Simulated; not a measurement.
# Ba2CoO6, PBE: a self-consistent calculation at fixed positions

Program: an electronic-structure code (development build), plane waves with its own PAW datasets. The cell is a crystal's, with a point defect. It was generated, and needn't be a real material.

## Input

Lengths are in Å, energies in eV and positions fractional. Keys for the starting density, mixing and convergence are left out.

```yaml
crystal:
  lattice:
    - [0.039113, 4.15574, 4.177131]
    - [4.198299, 0.030171, 4.186073]
    - [4.213416, 4.179799, 0.015053]
  atoms:
    - { symbol: Ba, position: [0.255262, 0.25847, 0.251699] }
    - { symbol: Ba, position: [0.759796, 0.723382, 0.744927] }
    - { symbol: Co, position: [0.979595, 0.996895, 0.007423] }
    - { symbol: O, position: [0.734002, 0.253287, 0.279075] }
    - { symbol: O, position: [0.257778, 0.735171, 0.273384] }
    - { symbol: O, position: [0.231913, 0.752736, 0.760927] }
    - { symbol: O, position: [0.71489, 0.251878, 0.756326] }
    - { symbol: O, position: [0.282616, 0.268186, 0.724024] }
    - { symbol: O, position: [0.737831, 0.731954, 0.264807] }
kpoints:
  mp_grid: { grid: [4, 4, 4], shift: [0.5, 0.0, 0.5] }
magnetization:
  spin_polarized: false
scf:
  occupations: { method: fermi_dirac }
  lower_state_search: "off"
hamiltonian:
  pseudopotentials: { kind: paw }
  xc: pbe
basis:
  ecutwfc: 420
```

## Result

- Free energy: -20422.2382 eV per cell, -2269.1376 eV per atom (its zero depends on the PAW datasets)
- Energy extrapolated to zero smearing: -20421.9766 eV per cell
- Valence electrons: 73
- k-points at the start of the run: 32
- Spin: not polarised

Electrons near each atom are the smooth valence density's integral over a sphere (radii in Å: Ba 1.40, Co 1.39, O 0.95). The spheres may overlap, only waves up to 11 Å⁻¹ are summed, and the values aren't ionic charges.

| Atom | Electrons |
|---|---|
| Ba 1 | 7.33 |
| Ba 2 | 7.32 |
| Co 3 | 16.26 |
| O 4 | 5.32 |
| O 5 | 5.31 |
| O 6 | 5.37 |
| O 7 | 5.34 |
| O 8 | 5.29 |
| O 9 | 5.35 |

Long-wave Fourier components of the smooth valence density, as its integral over the cell times exp(-iG·r), in electrons:

| h k l | d, Å | Re | Im |
|---|---|---|---|
| 1 1 1 | 4.849 | 12.5 | 1.56 |
| 0 0 1 | 4.825 | 11.8 | -0.62 |
| 0 1 0 | 4.802 | 11.5 | 0.22 |
| 1 0 0 | 4.788 | 11.8 | 1.85 |
| 0 1 1 | 4.186 | 13.7 | 0.18 |
| 1 1 0 | 4.174 | 13.7 | 4.83 |
| 1 0 1 | 4.152 | 13.7 | 1.14 |
| 1 1 2 | 2.967 | 10.6 | 2.85 |
| 1 2 1 | 2.964 | 10.2 | 3.37 |
| 1 0 -1 | 2.947 | 10.4 | 2.13 |
| 2 1 1 | 2.946 | 10.5 | 3.00 |
| 0 1 -1 | 2.942 | 10.5 | 1.18 |
| 1 -1 0 | 2.929 | 10.2 | -1.37 |
| 1 2 2 | 2.535 | 9.13 | 0.60 |

This state isn't known to be the ground state.
